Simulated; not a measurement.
# KTmSe2, r2SCAN: a self-consistent calculation at fixed positions

Program: an electronic-structure code (development build), plane waves with its own PAW datasets. The cell is a known structure type with other elements put in, then strained and with its atoms displaced. It was generated, and needn't be a real material.

## Input

Lengths are in Å, energies in eV and positions fractional. Keys for the starting density, mixing and convergence are left out.

```yaml
crystal:
  lattice:
    - [2.158151, 3.68609, -0.043354]
    - [-2.080226, 3.6411, 0.010659]
    - [-0.124875, -2.47696, 7.839671]
  atoms:
    - { symbol: K, position: [0.039649, 0.938613, 0.96515] }
    - { symbol: Tm, position: [0.531362, 0.561482, 0.481829] }
    - { symbol: Se, position: [0.267412, 0.199267, 0.720836] }
    - { symbol: Se, position: [0.728763, 0.878254, 0.318097] }
kpoints:
  mp_grid: { grid: [5, 5, 3], shift: [0.5, 0.5, 0.0] }
magnetization:
  spin_polarized: false
scf:
  occupations: { method: fermi_dirac, width: 0.0116 }
  lower_state_search: standard
hamiltonian:
  pseudopotentials: { kind: paw }
  xc: r2scan
basis:
  ecutwfc: 500
```

## Result

- Free energy: -25427.0530 eV per cell, -6356.7633 eV per atom (its zero depends on the PAW datasets)
- Energy extrapolated to zero smearing: -25427.0483 eV per cell
- Valence electrons: 64
- k-points at the start of the run: 38
- Spin: not polarised

Electrons near each atom are the smooth valence density's integral over a sphere (radii in Å: K 1.40, Tm 1.40, Se 1.40). The spheres may overlap, only waves up to 11 Å⁻¹ are summed, and the values aren't ionic charges.

| Atom | Electrons |
|---|---|
| K 1 | 7.86 |
| Tm 2 | 20.83 |
| Se 3 | 15.08 |
| Se 4 | 15.22 |

Long-wave Fourier components of the smooth valence density, as its integral over the cell times exp(-iG·r), in electrons:

| h k l | d, Å | Re | Im |
|---|---|---|---|
| 0 0 1 | 7.827 | -22.4 | 0.46 |
| 0 0 2 | 3.913 | 2.69 | 11.7 |
| 1 0 0 | 3.642 | -14.3 | 1.93 |
| 1 1 -1 | 3.624 | -10.7 | 11.0 |
| 0 1 0 | 3.601 | 2.16 | 5.55 |
| 1 0 -1 | 3.557 | -0.41 | -10.8 |
| 1 1 0 | 3.488 | -1.31 | -3.60 |
| 0 1 -1 | 3.455 | -2.49 | -4.38 |
| 1 1 -2 | 3.119 | 38.2 | -12.9 |
| 0 1 1 | 3.115 | 33.2 | -6.56 |
| 1 0 1 | 3.094 | 43.0 | -3.93 |
| 1 0 -2 | 2.945 | 3.67 | 6.98 |
| 1 1 1 | 2.876 | 4.42 | 3.67 |
| 0 1 -2 | 2.850 | -6.60 | 8.59 |

This state isn't known to be the ground state.
